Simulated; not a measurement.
# Fe4Sb4S4, PBE: a self-consistent calculation at fixed positions

Program: an electronic-structure code (development build), plane waves with its own PAW datasets. The cell matches entry 9000017 of the Crystallography Open Database, at 1.025 times its volume per atom.

## Input

Lengths are in Å, energies in eV and positions fractional. Keys for the starting density, mixing and convergence are left out.

```yaml
crystal:
  lattice:
    - [6.069055, 0.0, 0.0]
    - [0.0, 5.978322, 0.0]
    - [2.28627, 0.0, 5.621961]
  atoms:
    - { symbol: Fe, position: [0.7, 0.015, 0.3] }
    - { symbol: Fe, position: [0.3, 0.515, 0.2] }
    - { symbol: Fe, position: [0.3, 0.985, 0.7] }
    - { symbol: Fe, position: [0.7, 0.485, 0.8] }
    - { symbol: Sb, position: [0.149, 0.131, 0.132] }
    - { symbol: Sb, position: [0.851, 0.631, 0.368] }
    - { symbol: Sb, position: [0.851, 0.869, 0.868] }
    - { symbol: Sb, position: [0.149, 0.369, 0.632] }
    - { symbol: S, position: [0.644, 0.145, 0.667] }
    - { symbol: S, position: [0.356, 0.645, 0.833] }
    - { symbol: S, position: [0.356, 0.855, 0.333] }
    - { symbol: S, position: [0.644, 0.355, 0.167] }
kpoints:
  mp_grid: { grid: [3, 3, 3], shift: [0.5, 0.0, 0.5] }
magnetization:
  spin_polarized: false
scf:
  occupations: { method: fermi_dirac }
  lower_state_search: "off"
hamiltonian:
  pseudopotentials: { kind: paw }
  xc: pbe
basis:
  ecutwfc: 420
```

## Result

- Free energy: -47472.4642 eV per cell, -3956.0387 eV per atom (its zero depends on the PAW datasets)
- Energy extrapolated to zero smearing: -47472.4423 eV per cell
- Valence electrons: 148
- k-points at the start of the run: 10
- Spin: not polarised

Electrons near each atom are the smooth valence density's integral over a sphere (radii in Å: Fe 1.40, Sb 1.40, S 1.32). The spheres may overlap, only waves up to 11 Å⁻¹ are summed, and the values aren't ionic charges.

| Atom | Electrons |
|---|---|
| Fe 1 | 16.26 |
| Fe 2 | 16.26 |
| Fe 3 | 16.26 |
| Fe 4 | 16.26 |
| Sb 5 | 13.16 |
| Sb 6 | 13.16 |
| Sb 7 | 13.16 |
| Sb 8 | 13.16 |
| S 9 | 5.51 |
| S 10 | 5.51 |
| S 11 | 5.51 |
| S 12 | 5.51 |

Long-wave Fourier components of the smooth valence density, as its integral over the cell times exp(-iG·r), in electrons:

| h k l | d, Å | Re | Im |
|---|---|---|---|
| 1 0 0 | 5.622 | 0.30 | 0.00 |
| 0 1 1 | 4.096 | -0.79 | 0.00 |
| 0 1 -1 | 4.096 | -0.79 | 0.00 |
| 1 1 0 | 4.096 | -11.7 | 0.00 |
| 1 -1 0 | 4.096 | 11.7 | 0.00 |
| 1 1 1 | 3.851 | 42.8 | 0.00 |
| 1 -1 1 | 3.851 | 42.8 | 0.00 |
| 1 0 2 | 3.008 | -34.2 | 0.00 |
| 0 2 0 | 2.989 | 39.9 | 0.00 |
| 1 1 -1 | 2.948 | -7.14 | 0.00 |
| 1 -1 -1 | 2.948 | -7.14 | 0.00 |
| 0 0 2 | 2.811 | -43.4 | 0.00 |
| 2 0 0 | 2.811 | -48.0 | 0.00 |
| 1 1 2 | 2.687 | -15.1 | 0.00 |

This state isn't known to be the ground state.
